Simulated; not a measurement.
# O2N4H8C2, r2SCAN: a self-consistent calculation at fixed positions

Program: an electronic-structure code (development build), plane waves with its own PAW datasets. The cell matches entry 1566512 of the Crystallography Open Database, at 1.001 times its volume per atom.

## Input

Lengths are in Å, energies in eV and positions fractional. Keys for the starting density, mixing and convergence are left out.

```yaml
crystal:
  lattice:
    - [5.57931827, 0.0, 0.0]
    - [0.0, 5.57931827, 0.0]
    - [0.0, 0.0, 4.68710746]
  atoms:
    - { symbol: O, position: [0.0, 0.5, 0.59624] }
    - { symbol: O, position: [0.5, 0.0, 0.40376] }
    - { symbol: "N", position: [0.14477, 0.64477, 0.17851] }
    - { symbol: "N", position: [0.64477, 0.85523, 0.82149] }
    - { symbol: "N", position: [0.85523, 0.35523, 0.17851] }
    - { symbol: "N", position: [0.35523, 0.14477, 0.82149] }
    - { symbol: H, position: [0.2548, 0.7548, 0.2851] }
    - { symbol: H, position: [0.7548, 0.7452, 0.7149] }
    - { symbol: H, position: [0.7452, 0.2452, 0.2851] }
    - { symbol: H, position: [0.2452, 0.2548, 0.7149] }
    - { symbol: H, position: [0.1427, 0.6427, 0.9648] }
    - { symbol: H, position: [0.6427, 0.8573, 0.0352] }
    - { symbol: H, position: [0.8573, 0.3573, 0.9648] }
    - { symbol: H, position: [0.3573, 0.1427, 0.0352] }
    - { symbol: C, position: [0.0, 0.5, 0.32825] }
    - { symbol: C, position: [0.5, 0.0, 0.67175] }
kpoints:
  mp_grid: { grid: [3, 3, 4], shift: [0.5, 0.5, 0.5] }
magnetization:
  spin_polarized: false
scf:
  occupations: { method: fermi_dirac }
  lower_state_search: "off"
hamiltonian:
  pseudopotentials: { kind: paw }
  xc: r2scan
basis:
  ecutwfc: 500
```

## Result

- Free energy: -3310.8382 eV per cell, -206.9274 eV per atom (its zero depends on the PAW datasets)
- Energy extrapolated to zero smearing: -3310.8382 eV per cell
- Valence electrons: 48
- k-points at the start of the run: 6
- Spin: not polarised

Electrons near each atom are the smooth valence density's integral over a sphere (radii in Å: O 0.95, N 1.02, H 0.66, C 1.06). The spheres may overlap, only waves up to 11 Å⁻¹ are summed, and the values aren't ionic charges.

| Atom | Electrons |
|---|---|
| O 1 | 6.01 |
| O 2 | 6.01 |
| N 3 | 5.69 |
| N 4 | 5.69 |
| N 5 | 5.69 |
| N 6 | 5.69 |
| H 7 | 0.97 |
| H 8 | 0.97 |
| H 9 | 0.97 |
| H 10 | 0.97 |
| H 11 | 0.97 |
| H 12 | 0.97 |
| H 13 | 0.97 |
| H 14 | 0.97 |
| C 15 | 5.63 |
| C 16 | 5.63 |

Long-wave Fourier components of the smooth valence density, as its integral over the cell times exp(-iG·r), in electrons:

| h k l | d, Å | Re | Im |
|---|---|---|---|
| 0 0 1 | 4.687 | -1.84 | 0.00 |
| 1 1 0 | 3.945 | -22.6 | 0.00 |
| 1 -1 0 | 3.945 | -22.6 | 0.00 |
| 0 1 1 | 3.589 | 0.00 | 6.89 |
| 0 1 -1 | 3.589 | 0.00 | -6.89 |
| 1 0 1 | 3.589 | 0.00 | -6.89 |
| 1 0 -1 | 3.589 | 0.00 | 6.89 |
| 1 1 1 | 3.018 | 6.35 | -9.72 |
| 1 1 -1 | 3.018 | 6.35 | 9.72 |
| 1 -1 1 | 3.018 | 6.35 | 9.72 |
| 1 -1 -1 | 3.018 | 6.35 | -9.72 |
| 0 2 0 | 2.790 | 6.70 | 0.00 |
| 2 0 0 | 2.790 | 6.70 | 0.00 |
| 1 2 0 | 2.495 | -10.4 | 0.00 |

This state isn't known to be the ground state.
